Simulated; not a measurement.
# Te8Rb2Y2, PBE: a self-consistent calculation at fixed positions

Program: an electronic-structure code (development build), plane waves with its own PAW datasets. The cell is a known structure type with other elements put in, then strained and with its atoms displaced. It was generated, and needn't be a real material.

## Input

Lengths are in Å, energies in eV and positions fractional. Keys for the starting density, mixing and convergence are left out.

```yaml
crystal:
  lattice:
    - [6.59, 0.127408, -0.12977]
    - [0.127408, 6.922264, -0.096265]
    - [-0.17029, -0.126323, 8.268179]
  atoms:
    - { symbol: Te, position: [0.565752, 0.073696, 0.321481] }
    - { symbol: Te, position: [0.376813, 0.598687, 0.295003] }
    - { symbol: Te, position: [0.861597, 0.412867, 0.303947] }
    - { symbol: Te, position: [0.130204, 0.888122, 0.291774] }
    - { symbol: Te, position: [0.564833, 0.367427, 0.710558] }
    - { symbol: Te, position: [0.328412, 0.922522, 0.715191] }
    - { symbol: Te, position: [0.888361, 0.089011, 0.665046] }
    - { symbol: Te, position: [0.115069, 0.585886, 0.707301] }
    - { symbol: Rb, position: [0.258367, 0.227052, 0.993512] }
    - { symbol: Rb, position: [0.750973, 0.753399, 0.004079] }
    - { symbol: "Y", position: [0.206138, 0.283997, 0.482832] }
    - { symbol: "Y", position: [0.821548, 0.752591, 0.508183] }
kpoints:
  mp_grid: { grid: [3, 3, 2], shift: [0.0, 0.5, 0.0] }
magnetization:
  spin_polarized: false
scf:
  occupations: { method: methfessel_paxton, width: 0.0352 }
  lower_state_search: "off"
hamiltonian:
  pseudopotentials: { kind: paw }
  xc: pbe
basis:
  ecutwfc: 420
```

## Result

- Free energy: -70078.2615 eV per cell, -5839.8551 eV per atom (its zero depends on the PAW datasets)
- Energy extrapolated to zero smearing: -70078.2617 eV per cell
- Valence electrons: 168
- k-points at the start of the run: 10
- Spin: not polarised

Electrons near each atom are the smooth valence density's integral over a sphere (radii in Å: Te 1.40, Rb 1.40, Y 1.40). The spheres may overlap, only waves up to 11 Å⁻¹ are summed, and the values aren't ionic charges.

| Atom | Electrons |
|---|---|
| Te 1 | 14.13 |
| Te 2 | 14.23 |
| Te 3 | 14.24 |
| Te 4 | 14.29 |
| Te 5 | 14.13 |
| Te 6 | 14.13 |
| Te 7 | 14.26 |
| Te 8 | 14.31 |
| Rb 9 | 7.53 |
| Rb 10 | 7.48 |
| Y 11 | 9.07 |
| Y 12 | 9.08 |

Long-wave Fourier components of the smooth valence density, as its integral over the cell times exp(-iG·r), in electrons:

| h k l | d, Å | Re | Im |
|---|---|---|---|
| 0 0 1 | 8.261 | -41.0 | -0.46 |
| 0 1 0 | 6.916 | 2.13 | -0.22 |
| 1 0 0 | 6.583 | 3.52 | -11.3 |
| 0 1 -1 | 5.378 | -7.21 | 0.86 |
| 1 0 -1 | 5.250 | -9.63 | -4.35 |
| 0 1 1 | 5.231 | 4.59 | 5.51 |
| 1 0 1 | 5.052 | -4.02 | 2.55 |
| 1 1 0 | 4.859 | 7.68 | 6.83 |
| 1 -1 0 | 4.683 | -10.3 | -10.2 |
| 1 1 -1 | 4.280 | 0.06 | -9.42 |
| 0 0 2 | 4.130 | -47.9 | 2.88 |
| 1 1 1 | 4.101 | -16.0 | -2.45 |
| 1 -1 -1 | 4.090 | 7.41 | -6.69 |
| 1 -1 1 | 4.058 | 10.9 | 2.23 |

This state isn't known to be the ground state.
